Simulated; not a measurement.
# Bi2BrO4Lu, a composed functional: a self-consistent calculation at fixed positions

Program: an electronic-structure code (development build), plane waves with its own PAW datasets. The cell is a known structure type with other elements put in, at an estimated volume. It was generated, and needn't be a real material.

## Input

Lengths are in Å, energies in eV and positions fractional. Keys for the starting density, mixing and convergence are left out.

```yaml
crystal:
  lattice:
    - [3.775255, 0.0, 0.0]
    - [0.0, 3.775255, 0.0]
    - [0.0, 0.0, 9.307246]
  atoms:
    - { symbol: Bi, position: [0.5, 0.5, 0.7428] }
    - { symbol: Bi, position: [0.5, 0.5, 0.2572] }
    - { symbol: Br, position: [0.0, 0.0, 0.5] }
    - { symbol: O, position: [0.5, 0.0, 0.86] }
    - { symbol: O, position: [0.0, 0.5, 0.86] }
    - { symbol: O, position: [0.5, 0.0, 0.14] }
    - { symbol: O, position: [0.0, 0.5, 0.14] }
    - { symbol: Lu, position: [0.0, 0.0, 0.0] }
kpoints:
  mp_grid: { grid: [3, 3, 1], shift: [0, 0, 0] }
magnetization:
  spin_polarized: false
scf:
  occupations: { method: methfessel_paxton, width: 0.0199 }
hamiltonian:
  pseudopotentials: { kind: paw }
  xc:
    exchange: hjs_pbesol
    correlation: pbesol
    exx: { coeff: 0.34, omega: 0.186 }
basis:
  ecutwfc: 420
```

## Result

The hybrid ran on the mesh above. Its free energy and density were then corrected to a 5×5×2 mesh, by adding the change that a PBEsol run showed between the two meshes.

- Free energy: -44272.0423 eV per cell, -5534.0053 eV per atom (its zero depends on the PAW datasets)
- Valence electrons: 86
- k-points at the start of the run: 3
- Spin: not polarised

Electrons near each atom are the smooth valence density's integral over a sphere (radii in Å: Bi 1.40, Br 1.40, O 0.95, Lu 1.40). The spheres may overlap, only waves up to 11 Å⁻¹ are summed, and the values aren't ionic charges.

| Atom | Electrons |
|---|---|
| Bi 1 | 12.80 |
| Bi 2 | 12.80 |
| Br 3 | 6.09 |
| O 4 | 5.80 |
| O 5 | 5.80 |
| O 6 | 5.80 |
| O 7 | 5.80 |
| Lu 8 | 23.05 |

Long-wave Fourier components of the smooth valence density, as its integral over the cell times exp(-iG·r), in electrons:

| h k l | d, Å | Re | Im |
|---|---|---|---|
| 0 0 1 | 9.307 | 31.0 | 0.00 |
| 0 0 2 | 4.654 | -0.09 | 0.00 |
| 0 1 0 | 3.775 | 4.24 | 0.00 |
| 1 0 0 | 3.775 | 4.24 | 0.00 |
| 0 1 1 | 3.498 | 15.9 | 0.00 |
| 0 1 -1 | 3.498 | 15.9 | 0.00 |
| 1 0 1 | 3.498 | 15.9 | 0.00 |
| 1 0 -1 | 3.498 | 15.9 | 0.00 |
| 0 0 3 | 3.102 | 0.44 | 0.00 |
| 0 1 2 | 2.932 | 35.0 | 0.00 |
| 0 1 -2 | 2.932 | 35.0 | 0.00 |
| 1 0 2 | 2.932 | 35.0 | 0.00 |
| 1 0 -2 | 2.932 | 35.0 | 0.00 |
| 1 1 0 | 2.670 | 15.2 | 0.00 |

This state isn't known to be the ground state.
